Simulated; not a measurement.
# S4Rb4Mn2, PBE: a self-consistent calculation at fixed positions

Program: an electronic-structure code (development build), plane waves with its own PAW datasets. The cell is strained, with displaced atoms. It was generated, and needn't be a real material.

## Input

Lengths are in Å, energies in eV and positions fractional. Keys for the starting density, mixing and convergence are left out.

```yaml
crystal:
  lattice:
    - [-0.117491, 0.057078, 6.285018]
    - [7.020266, 0.059192, -0.13287]
    - [3.623505, 6.568709, -3.149372]
  atoms:
    - { symbol: S, position: [0.889393, 0.326432, 0.764572] }
    - { symbol: S, position: [0.077057, 0.766903, 0.136524] }
    - { symbol: S, position: [0.559993, 0.112093, 0.17056] }
    - { symbol: S, position: [0.353013, 0.967353, 0.765349] }
    - { symbol: Rb, position: [0.107537, 0.231415, 0.268435] }
    - { symbol: Rb, position: [0.855369, 0.815756, 0.712427] }
    - { symbol: Rb, position: [0.36954, 0.489946, 0.7237] }
    - { symbol: Rb, position: [0.645343, 0.537846, 0.273813] }
    - { symbol: Mn, position: [0.254739, 0.992995, 0.0264] }
    - { symbol: Mn, position: [0.764628, 0.035343, 0.944089] }
kpoints:
  mp_grid: { grid: [3, 3, 3], shift: [0.5, 0.5, 0.0] }
magnetization:
  spin_polarized: false
scf:
  occupations: { method: fermi_dirac, width: 0.05 }
  lower_state_search: "off"
hamiltonian:
  pseudopotentials: { kind: paw }
  xc: pbe
basis:
  ecutwfc: 420
```

## Result

- Free energy: -24480.3426 eV per cell, -2448.0343 eV per atom (its zero depends on the PAW datasets)
- Energy extrapolated to zero smearing: -24480.3106 eV per cell
- Valence electrons: 90
- k-points at the start of the run: 14
- Spin: not polarised

Electrons near each atom are the smooth valence density's integral over a sphere (radii in Å: S 1.32, Rb 1.40, Mn 1.40). The spheres may overlap, only waves up to 11 Å⁻¹ are summed, and the values aren't ionic charges.

| Atom | Electrons |
|---|---|
| S 1 | 5.35 |
| S 2 | 5.70 |
| S 3 | 5.35 |
| S 4 | 5.25 |
| Rb 5 | 7.47 |
| Rb 6 | 7.50 |
| Rb 7 | 7.49 |
| Rb 8 | 7.47 |
| Mn 9 | 14.91 |
| Mn 10 | 14.47 |

Long-wave Fourier components of the smooth valence density, as its integral over the cell times exp(-iG·r), in electrons:

| h k l | d, Å | Re | Im |
|---|---|---|---|
| 0 0 1 | 6.566 | 28.5 | 4.27 |
| 0 1 1 | 6.233 | 23.9 | 1.20 |
| 0 1 0 | 6.144 | 23.5 | -3.49 |
| 1 0 0 | 5.708 | 2.07 | 0.29 |
| 1 0 -1 | 5.625 | 6.58 | -2.53 |
| 1 -1 -1 | 4.770 | 2.16 | -2.64 |
| 1 1 0 | 4.594 | 3.75 | -2.09 |
| 1 -1 0 | 3.864 | 3.66 | -2.92 |
| 1 -1 -2 | 3.855 | 5.17 | -3.76 |
| 1 1 1 | 3.809 | -7.54 | 3.25 |
| 0 1 2 | 3.743 | 30.3 | 2.16 |
| 1 1 -1 | 3.721 | 15.6 | -0.68 |
| 0 1 -1 | 3.685 | 28.9 | -3.83 |
| 1 0 1 | 3.623 | -3.72 | -1.39 |

This state isn't known to be the ground state.
